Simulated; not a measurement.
# Pb2NaVTe6, PBE: a self-consistent calculation at fixed positions

Program: an electronic-structure code (development build), plane waves with its own PAW datasets. The cell is a slab in vacuum. It was generated, and needn't be a real material.

## Input

Lengths are in Å, energies in eV and positions fractional. Keys for the starting density, mixing and convergence are left out.

```yaml
crystal:
  lattice:
    - [7.169191, 0.0, 0.0]
    - [-0.005224, 10.198603, 0.0]
    - [0.0, 0.0, 15.271738]
  atoms:
    - { symbol: Pb, position: [0.881497, 0.635419, 0.180853] }
    - { symbol: Pb, position: [0.892288, 0.130031, 0.179349] }
    - { symbol: Na, position: [0.377293, 0.881797, 0.176795] }
    - { symbol: V, position: [0.39059, 0.385496, 0.182099] }
    - { symbol: Te, position: [0.643222, 0.891959, 0.053998] }
    - { symbol: Te, position: [0.376109, 0.157895, 0.179834] }
    - { symbol: Te, position: [0.613028, 0.383663, 0.069791] }
    - { symbol: Te, position: [0.388552, 0.616889, 0.180753] }
    - { symbol: Te, position: [0.16146, 0.384968, 0.075155] }
    - { symbol: Te, position: [0.121026, 0.888094, 0.05154] }
kpoints:
  mp_grid: { grid: [3, 2, 1], shift: [0.0, 0.5, 0.0] }
magnetization:
  spin_polarized: false
scf:
  occupations: { method: fermi_dirac }
  lower_state_search: "off"
hamiltonian:
  pseudopotentials: { kind: paw }
  xc: pbe
basis:
  ecutwfc: 420
```

## Result

- Free energy: -70087.0296 eV per cell, -7008.7030 eV per atom (its zero depends on the PAW datasets)
- Energy extrapolated to zero smearing: -70086.8727 eV per cell
- Valence electrons: 146
- k-points at the start of the run: 3
- Spin: not polarised

Electrons near each atom are the smooth valence density's integral over a sphere (radii in Å: Pb 1.40, Na 1.40, V 1.40, Te 1.40). The spheres may overlap, only waves up to 11 Å⁻¹ are summed, and the values aren't ionic charges.

| Atom | Electrons |
|---|---|
| Pb 1 | 11.76 |
| Pb 2 | 11.77 |
| Na 3 | 8.58 |
| V 4 | 12.95 |
| Te 5 | 13.95 |
| Te 6 | 14.24 |
| Te 7 | 14.16 |
| Te 8 | 14.23 |
| Te 9 | 14.17 |
| Te 10 | 13.96 |

Long-wave Fourier components of the smooth valence density, as its integral over the cell times exp(-iG·r), in electrons:

| h k l | d, Å | Re | Im |
|---|---|---|---|
| 0 0 1 | 15.272 | 91.7 | -96.0 |
| 0 1 0 | 10.199 | -4.80 | -5.31 |
| 0 1 1 | 8.481 | -6.72 | 5.88 |
| 0 1 -1 | 8.481 | 6.44 | -8.97 |
| 0 0 2 | 7.636 | -6.51 | -98.0 |
| 1 0 0 | 7.169 | -19.7 | -18.3 |
| 1 0 1 | 6.490 | -25.0 | 8.78 |
| 1 0 -1 | 6.490 | 6.98 | -24.9 |
| 0 1 2 | 6.112 | 1.31 | 12.0 |
| 0 1 -2 | 6.112 | 14.7 | -1.15 |
| 1 -1 0 | 5.867 | 14.6 | -0.44 |
| 1 1 0 | 5.864 | 2.55 | 11.6 |
| 1 -1 1 | 5.476 | 8.56 | -10.7 |
| 1 -1 -1 | 5.476 | 8.21 | 9.88 |

This state isn't known to be the ground state.
